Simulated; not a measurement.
# C4O2H7F, PBE: a self-consistent calculation at fixed positions

Program: an electronic-structure code (development build), plane waves with its own PAW datasets. The system is an isolated atom, molecule or cluster in a periodic box.

## Input

Lengths are in Å, energies in eV and positions fractional. Keys for the starting density, mixing and convergence are left out.

```yaml
crystal:
  lattice:
    - [12.789981, 0.0, 0.0]
    - [0.0, 13.172604, 0.0]
    - [0.0, 0.0, 14.432565]
  atoms:
    - { symbol: C, position: [0.581123777, 0.576074977, 0.586910316] }
    - { symbol: O, position: [0.61703903, 0.485696535, 0.559371046] }
    - { symbol: C, position: [0.557651388, 0.457095337, 0.491658334] }
    - { symbol: O, position: [0.48045207, 0.582197529, 0.545466262] }
    - { symbol: C, position: [0.466397632, 0.518057635, 0.485962137] }
    - { symbol: C, position: [0.484965237, 0.557996068, 0.393344873] }
    - { symbol: H, position: [0.571613532, 0.598664073, 0.665923763] }
    - { symbol: H, position: [0.623019225, 0.633969337, 0.56683228] }
    - { symbol: H, position: [0.545165776, 0.366030663, 0.50407794] }
    - { symbol: H, position: [0.610227756, 0.447849692, 0.429750998] }
    - { symbol: H, position: [0.394655837, 0.471842535, 0.496860906] }
    - { symbol: F, position: [0.376980775, 0.604335109, 0.374295185] }
    - { symbol: H, position: [0.530643407, 0.623675009, 0.393127973] }
    - { symbol: H, position: [0.490280391, 0.512841101, 0.334076237] }
kpoints:
  mp_grid: { grid: [1, 1, 1], shift: [0.0, 0.0, 0.0] }
magnetization:
  spin_polarized: false
scf:
  occupations: { method: cold, width: 0.0117 }
  lower_state_search: "off"
hamiltonian:
  pseudopotentials: { kind: paw }
  xc: pbe
basis:
  ecutwfc: 420
```

## Result

- Free energy: -3052.7437 eV per cell, -218.0531 eV per atom (its zero depends on the PAW datasets)
- Energy extrapolated to zero smearing: -3052.7437 eV per cell
- Valence electrons: 42
- k-points at the start of the run: 1
- Spin: not polarised

Electrons near each atom are the smooth valence density's integral over a sphere (radii in Å: C 1.06, O 0.95, H 0.66, F 0.96). The spheres may overlap, only waves up to 11 Å⁻¹ are summed, and the values aren't ionic charges.

| Atom | Electrons |
|---|---|
| C 1 | 5.23 |
| O 2 | 6.23 |
| C 3 | 5.26 |
| O 4 | 6.28 |
| C 5 | 5.82 |
| C 6 | 4.72 |
| H 7 | 0.79 |
| H 8 | 1.06 |
| H 9 | 0.76 |
| H 10 | 0.86 |
| H 11 | 0.86 |
| F 12 | 6.71 |
| H 13 | 0.94 |
| H 14 | 0.94 |

Long-wave Fourier components of the smooth valence density, as its integral over the cell times exp(-iG·r), in electrons:

| h k l | d, Å | Re | Im |
|---|---|---|---|
| 0 0 1 | 14.433 | -35.7 | -2.70 |
| 0 1 0 | 13.173 | -36.8 | 10.1 |
| 1 0 0 | 12.790 | -35.7 | 1.80 |
| 0 1 1 | 9.729 | 33.4 | -5.56 |
| 0 1 -1 | 9.729 | 29.5 | -9.53 |
| 1 0 1 | 9.572 | 24.3 | -0.38 |
| 1 0 -1 | 9.572 | 36.7 | -4.55 |
| 1 1 0 | 9.176 | 34.3 | -10.7 |
| 1 -1 0 | 9.176 | 28.3 | 6.27 |
| 1 1 1 | 7.744 | -25.2 | 4.68 |
| 1 1 -1 | 7.744 | -33.1 | 13.4 |
| 1 -1 1 | 7.744 | -18.1 | -2.65 |
| 1 -1 -1 | 7.744 | -31.1 | -4.95 |
| 0 0 2 | 7.216 | 20.8 | 2.03 |

This state isn't known to be the ground state.
